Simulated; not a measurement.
# SrAg4As2, a composed functional: a self-consistent calculation at fixed positions

Program: an electronic-structure code (development build), plane waves with its own PAW datasets. The cell is a known structure type with other elements put in, at an estimated volume. It was generated, and needn't be a real material.

## Input

Lengths are in Å, energies in eV and positions fractional. Keys for the starting density, mixing and convergence are left out.

```yaml
crystal:
  lattice:
    - [4.589552, 0.0, 0.0]
    - [-2.294776, 3.974671, 0.0]
    - [0.0, -2.649778, 8.07751]
  atoms:
    - { symbol: Sr, position: [0.0, 0.0, 0.0] }
    - { symbol: Ag, position: [0.14193, 0.28386, 0.42579] }
    - { symbol: Ag, position: [0.85807, 0.71614, 0.57421] }
    - { symbol: Ag, position: [0.43502, 0.87004, 0.30506] }
    - { symbol: Ag, position: [0.56498, 0.12996, 0.69494] }
    - { symbol: As, position: [0.25457, 0.50914, 0.76371] }
    - { symbol: As, position: [0.74543, 0.49086, 0.23629] }
kpoints:
  mp_grid: { grid: [3, 3, 1], shift: [0, 0, 0] }
magnetization:
  spin_polarized: false
scf:
  occupations: { method: fermi_dirac }
hamiltonian:
  pseudopotentials: { kind: paw }
  xc:
    exchange: pbe
    correlation: pbe
    exx: [{ coeff: 0.398, omega: 0.868 }, { coeff: 0.051 }]
basis:
  ecutwfc: 420
```

## Result

The hybrid ran on the mesh above. Its free energy and density were then corrected to a 5×5×3 mesh, by adding the change that a PBE run showed between the two meshes.

- Free energy: -43646.8703 eV per cell, -6235.2672 eV per atom (its zero depends on the PAW datasets)
- Valence electrons: 116
- k-points at the start of the run: 4
- Spin: not polarised

Electrons near each atom are the smooth valence density's integral over a sphere (radii in Å: Sr 1.40, Ag 1.40, As 1.40). The spheres may overlap, only waves up to 11 Å⁻¹ are summed, and the values aren't ionic charges.

| Atom | Electrons |
|---|---|
| Sr 1 | 8.02 |
| Ag 2 | 18.10 |
| Ag 3 | 18.10 |
| Ag 4 | 18.13 |
| Ag 5 | 18.13 |
| As 6 | 14.03 |
| As 7 | 14.03 |

Long-wave Fourier components of the smooth valence density, as its integral over the cell times exp(-iG·r), in electrons:

| h k l | d, Å | Re | Im |
|---|---|---|---|
| 0 0 1 | 8.078 | -32.9 | 0.00 |
| 0 0 2 | 4.039 | -22.5 | 0.00 |
| 0 1 -1 | 3.922 | -3.25 | 0.00 |
| 1 0 0 | 3.922 | -3.26 | 0.00 |
| 1 -1 0 | 3.922 | -3.26 | 0.00 |
| 0 1 0 | 3.777 | -3.38 | 0.00 |
| 1 0 -1 | 3.777 | -3.38 | 0.00 |
| 1 -1 1 | 3.777 | -3.38 | 0.00 |
| 1 0 1 | 3.323 | 0.06 | 0.00 |
| 1 -1 -1 | 3.323 | 0.06 | 0.00 |
| 0 1 -2 | 3.323 | 0.05 | 0.00 |
| 0 1 1 | 3.073 | 6.96 | 0.00 |
| 1 0 -2 | 3.073 | 6.96 | 0.00 |
| 1 -1 2 | 3.073 | 6.96 | 0.00 |

This state isn't known to be the ground state.
